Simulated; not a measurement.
# Fe4O8H4, a composed functional: a self-consistent calculation at fixed positions

Program: an electronic-structure code (development build), plane waves with its own PAW datasets. The cell is strained, with displaced atoms. It was generated, and needn't be a real material.

## Input

Lengths are in Å, energies in eV and positions fractional. Keys for the starting density, mixing and convergence are left out.

```yaml
crystal:
  lattice:
    - [9.95599, -0.003984, 0.003975]
    - [-0.001211, 3.02292, -1.0e-05]
    - [0.001839, -1.6e-05, 4.607574]
  atoms:
    - { symbol: Fe, position: [0.852013, 0.272171, 0.068406] }
    - { symbol: Fe, position: [0.649111, 0.769147, 0.570566] }
    - { symbol: Fe, position: [0.349015, 0.239002, 0.448383] }
    - { symbol: Fe, position: [0.146578, 0.740502, 0.950657] }
    - { symbol: O, position: [0.195393, 0.282333, 0.71423] }
    - { symbol: O, position: [0.294658, 0.77924, 0.172346] }
    - { symbol: O, position: [0.701511, 0.243235, 0.796544] }
    - { symbol: O, position: [0.803611, 0.752312, 0.291315] }
    - { symbol: O, position: [0.049123, 0.285433, 0.175956] }
    - { symbol: O, position: [0.449145, 0.787265, 0.707663] }
    - { symbol: O, position: [0.552856, 0.21706, 0.285977] }
    - { symbol: O, position: [0.936806, 0.76981, 0.786967] }
    - { symbol: H, position: [0.092862, 0.284414, 0.40954] }
    - { symbol: H, position: [0.416416, 0.737954, 0.904072] }
    - { symbol: H, position: [0.567687, 0.210687, 0.08377] }
    - { symbol: H, position: [0.916165, 0.748776, 0.574855] }
kpoints:
  mp_grid: { grid: [2, 6, 4], shift: [0.0, 0.0, 0.5] }
magnetization:
  spin_polarized: false
scf:
  occupations: { method: gaussian, width: 0.0217 }
  lower_state_search: "off"
hamiltonian:
  pseudopotentials: { kind: paw }
  xc:
    exchange: { pbe: { weight: 1.0, kappa: 1.0, mu: 0.1715 } }
    correlation: pbe
basis:
  ecutwfc: 420
```

## Result

- Free energy: -22425.7748 eV per cell, -1401.6109 eV per atom (its zero depends on the PAW datasets)
- Energy extrapolated to zero smearing: -22425.7719 eV per cell
- Valence electrons: 116
- k-points at the start of the run: 24
- Spin: not polarised

Electrons near each atom are the smooth valence density's integral over a sphere (radii in Å: Fe 1.40, O 0.95, H 0.66). The spheres may overlap, only waves up to 11 Å⁻¹ are summed, and the values aren't ionic charges.

| Atom | Electrons |
|---|---|
| Fe 1 | 16.25 |
| Fe 2 | 16.04 |
| Fe 3 | 15.77 |
| Fe 4 | 16.53 |
| O 5 | 5.64 |
| O 6 | 5.63 |
| O 7 | 5.63 |
| O 8 | 5.64 |
| O 9 | 5.69 |
| O 10 | 5.80 |
| O 11 | 5.81 |
| O 12 | 5.76 |
| H 13 | 0.68 |
| H 14 | 1.04 |
| H 15 | 1.12 |
| H 16 | 0.97 |

Long-wave Fourier components of the smooth valence density, as its integral over the cell times exp(-iG·r), in electrons:

| h k l | d, Å | Re | Im |
|---|---|---|---|
| 1 0 0 | 9.956 | 0.76 | 0.38 |
| 2 0 0 | 4.978 | -15.3 | 0.26 |
| 0 0 1 | 4.608 | 2.58 | 0.79 |
| 1 0 1 | 4.183 | 30.5 | -2.74 |
| 1 0 -1 | 4.180 | 30.8 | 0.51 |
| 2 0 1 | 3.383 | 15.3 | -1.45 |
| 2 0 -1 | 3.380 | -14.8 | -0.99 |
| 3 0 0 | 3.319 | -1.34 | 1.04 |
| 0 1 0 | 3.023 | 1.58 | 0.16 |
| 1 -1 0 | 2.893 | -5.08 | 0.44 |
| 1 1 0 | 2.892 | -5.92 | 0.83 |
| 3 0 1 | 2.694 | -29.6 | 1.42 |
| 3 0 -1 | 2.692 | -31.5 | -2.33 |
| 2 -1 0 | 2.585 | -18.0 | 0.54 |

This state isn't known to be the ground state.
